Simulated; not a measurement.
# Co32, PBE: a self-consistent calculation at fixed positions

Program: an electronic-structure code (development build), plane waves with its own PAW datasets. The cell is disordered. It was generated, and needn't be a real material.

## Input

Lengths are in Å, energies in eV and positions fractional. Keys for the starting density, mixing and convergence are left out.

```yaml
crystal:
  lattice:
    - [7.397001, 1.066647, -0.187822]
    - [0.066924, 7.95435, 0.698327]
    - [-1.840163, -0.555059, 6.222947]
  atoms:
    - { symbol: Co, position: [0.175043, 0.781987, 0.003758] }
    - { symbol: Co, position: [0.55688, 0.388196, 0.680501] }
    - { symbol: Co, position: [0.218718, 0.080735, 0.201475] }
    - { symbol: Co, position: [0.099228, 0.545775, 0.679318] }
    - { symbol: Co, position: [0.424364, 0.833305, 0.294035] }
    - { symbol: Co, position: [0.943291, 0.35332, 0.154738] }
    - { symbol: Co, position: [0.901827, 0.842673, 0.093169] }
    - { symbol: Co, position: [0.98035, 0.581813, 0.970744] }
    - { symbol: Co, position: [0.023753, 0.291299, 0.756684] }
    - { symbol: Co, position: [0.173291, 0.71851, 0.352487] }
    - { symbol: Co, position: [0.794829, 0.118978, 0.152991] }
    - { symbol: Co, position: [0.95722, 0.063215, 0.912904] }
    - { symbol: Co, position: [0.50602, 0.052424, 0.139438] }
    - { symbol: Co, position: [0.683456, 0.54268, 0.968954] }
    - { symbol: Co, position: [0.898816, 0.608346, 0.305108] }
    - { symbol: Co, position: [0.207716, 0.433137, 0.410527] }
    - { symbol: Co, position: [0.476765, 0.675408, 0.627456] }
    - { symbol: Co, position: [0.55258, 5.8e-05, 0.814597] }
    - { symbol: Co, position: [0.293428, 0.93649, 0.546927] }
    - { symbol: Co, position: [0.591627, 0.579763, 0.270372] }
    - { symbol: Co, position: [0.542031, 0.328559, 0.116596] }
    - { symbol: Co, position: [0.245768, 0.018372, 0.860891] }
    - { symbol: Co, position: [0.465297, 0.776825, 0.957336] }
    - { symbol: Co, position: [0.71957, 0.066903, 0.596086] }
    - { symbol: Co, position: [0.225451, 0.348193, 0.081558] }
    - { symbol: Co, position: [0.448618, 0.230342, 0.391053] }
    - { symbol: Co, position: [0.756958, 0.782736, 0.742264] }
    - { symbol: Co, position: [0.009099, 0.8812, 0.65753] }
    - { symbol: Co, position: [0.787989, 0.339214, 0.432218] }
    - { symbol: Co, position: [0.098142, 0.190003, 0.462654] }
    - { symbol: Co, position: [0.345306, 0.262251, 0.790481] }
    - { symbol: Co, position: [0.757289, 0.871043, 0.353498] }
kpoints:
  mp_grid: { grid: [3, 3, 3], shift: [0.5, 0.0, 0.5] }
magnetization:
  spin_polarized: false
scf:
  occupations: { method: fermi_dirac }
  lower_state_search: "off"
hamiltonian:
  pseudopotentials: { kind: paw }
  xc: pbe
basis:
  ecutwfc: 420
```

## Result

- Free energy: -164014.8442 eV per cell, -5125.4639 eV per atom (its zero depends on the PAW datasets)
- Energy extrapolated to zero smearing: -164013.5020 eV per cell
- Valence electrons: 544
- k-points at the start of the run: 14
- Spin: not polarised

Electrons near each atom are the smooth valence density's integral over a sphere (radii in Å: Co 1.39). The spheres may overlap, only waves up to 11 Å⁻¹ are summed, and the values aren't ionic charges.

| Atom | Electrons |
|---|---|
| Co 1 | 17.25 |
| Co 2 | 16.76 |
| Co 3 | 17.35 |
| Co 4 | 16.66 |
| Co 5 | 17.39 |
| Co 6 | 17.30 |
| Co 7 | 17.34 |
| Co 8 | 17.26 |
| Co 9 | 17.09 |
| Co 10 | 17.10 |
| Co 11 | 17.07 |
| Co 12 | 17.32 |
| Co 13 | 17.57 |
| Co 14 | 17.19 |
| Co 15 | 17.28 |
| Co 16 | 17.22 |
| Co 17 | 16.98 |
| Co 18 | 17.16 |
| Co 19 | 17.26 |
| Co 20 | 16.96 |
| Co 21 | 17.26 |
| Co 22 | 17.61 |
| Co 23 | 17.12 |
| Co 24 | 17.03 |
| Co 25 | 17.26 |
| Co 26 | 17.26 |
| Co 27 | 17.01 |
| Co 28 | 17.07 |
| Co 29 | 16.93 |
| Co 30 | 17.14 |
| Co 31 | 17.11 |
| Co 32 | 17.12 |

Long-wave Fourier components of the smooth valence density, as its integral over the cell times exp(-iG·r), in electrons:

| h k l | d, Å | Re | Im |
|---|---|---|---|
| 0 1 0 | 7.889 | 25.0 | -3.52 |
| 1 0 0 | 7.008 | 5.89 | -12.0 |
| 0 0 1 | 6.173 | 19.8 | -21.5 |
| 1 1 0 | 5.696 | -29.8 | -9.51 |
| 1 0 -1 | 5.602 | -2.25 | 5.25 |
| 0 1 1 | 4.974 | 2.16 | 24.0 |
| 1 -1 0 | 4.877 | -0.46 | -13.3 |
| 0 1 -1 | 4.757 | 17.1 | -10.6 |
| 1 1 -1 | 4.756 | -7.14 | -12.8 |
| 1 -1 -1 | 4.400 | 19.0 | -44.0 |
| 1 0 1 | 4.038 | 17.2 | 10.2 |
| 0 2 0 | 3.944 | -15.1 | 23.2 |
| 1 1 1 | 3.782 | -13.2 | -6.38 |
| 1 2 0 | 3.690 | 17.1 | 16.2 |

This state isn't known to be the ground state.
